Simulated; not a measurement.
# Zn2Th4, a composed functional: a self-consistent calculation at fixed positions

Program: an electronic-structure code (development build), plane waves with its own PAW datasets. The cell is strained, with displaced atoms. It was generated, and needn't be a real material.

## Input

Lengths are in Å, energies in eV and positions fractional. Keys for the starting density, mixing and convergence are left out.

```yaml
crystal:
  lattice:
    - [-0.002896, 0.007611, 5.664775]
    - [3.912027, -3.890851, 2.825318]
    - [3.916913, 3.892841, -2.829215]
  atoms:
    - { symbol: Zn, position: [0.259108, 0.971855, 0.977705] }
    - { symbol: Zn, position: [0.742734, 0.018134, 0.984338] }
    - { symbol: Th, position: [0.649188, 0.491645, 0.794638] }
    - { symbol: Th, position: [0.141022, 0.182467, 0.494304] }
    - { symbol: Th, position: [0.335857, 0.503551, 0.172631] }
    - { symbol: Th, position: [0.841755, 0.818016, 0.48917] }
kpoints:
  mp_grid: { grid: [4, 3, 3], shift: [0.5, 0.5, 0.0] }
magnetization:
  spin_polarized: false
scf:
  occupations: { method: fermi_dirac }
  lower_state_search: "off"
hamiltonian:
  pseudopotentials: { kind: paw }
  xc: { exchange: { b88: 0.22, rpw86: 0.78 }, correlation: pbesol }
basis:
  ecutwfc: 420
```

## Result

- Free energy: -60053.0047 eV per cell, -10008.8341 eV per atom (its zero depends on the PAW datasets)
- Energy extrapolated to zero smearing: -60052.8870 eV per cell
- Valence electrons: 72
- k-points at the start of the run: 18
- Spin: not polarised

Electrons near each atom are the smooth valence density's integral over a sphere (radii in Å: Zn 1.40, Th 1.40). The spheres may overlap, only waves up to 11 Å⁻¹ are summed, and the values aren't ionic charges.

| Atom | Electrons |
|---|---|
| Zn 1 | 11.31 |
| Zn 2 | 11.30 |
| Th 3 | 8.56 |
| Th 4 | 8.57 |
| Th 5 | 8.55 |
| Th 6 | 8.56 |

Long-wave Fourier components of the smooth valence density, as the integral over the cell of the density times exp(-iG·r), in electrons:

| h k l | d, Å | Re | Im |
|---|---|---|---|
| 0 0 1 | 5.524 | 10.7 | 2.33 |
| 0 1 0 | 5.521 | 11.3 | 0.40 |
| 1 0 -1 | 4.592 | -2.04 | -0.29 |
| 1 0 0 | 4.588 | -0.53 | 0.10 |
| 1 1 0 | 4.587 | 3.25 | 0.20 |
| 1 1 -1 | 4.576 | 0.68 | 0.17 |
| 0 1 1 | 3.914 | 10.1 | 2.15 |
| 0 1 -1 | 3.896 | 9.23 | -0.98 |
| 1 -1 -1 | 2.978 | -15.2 | 0.86 |
| 1 1 1 | 2.977 | 12.6 | 1.83 |
| 1 0 -2 | 2.976 | 10.1 | -0.97 |
| 1 -1 0 | 2.973 | 7.69 | 0.64 |
| 1 2 0 | 2.973 | -7.77 | -0.49 |
| 1 0 1 | 2.973 | -11.8 | -1.57 |

This state isn't known to be the ground state.
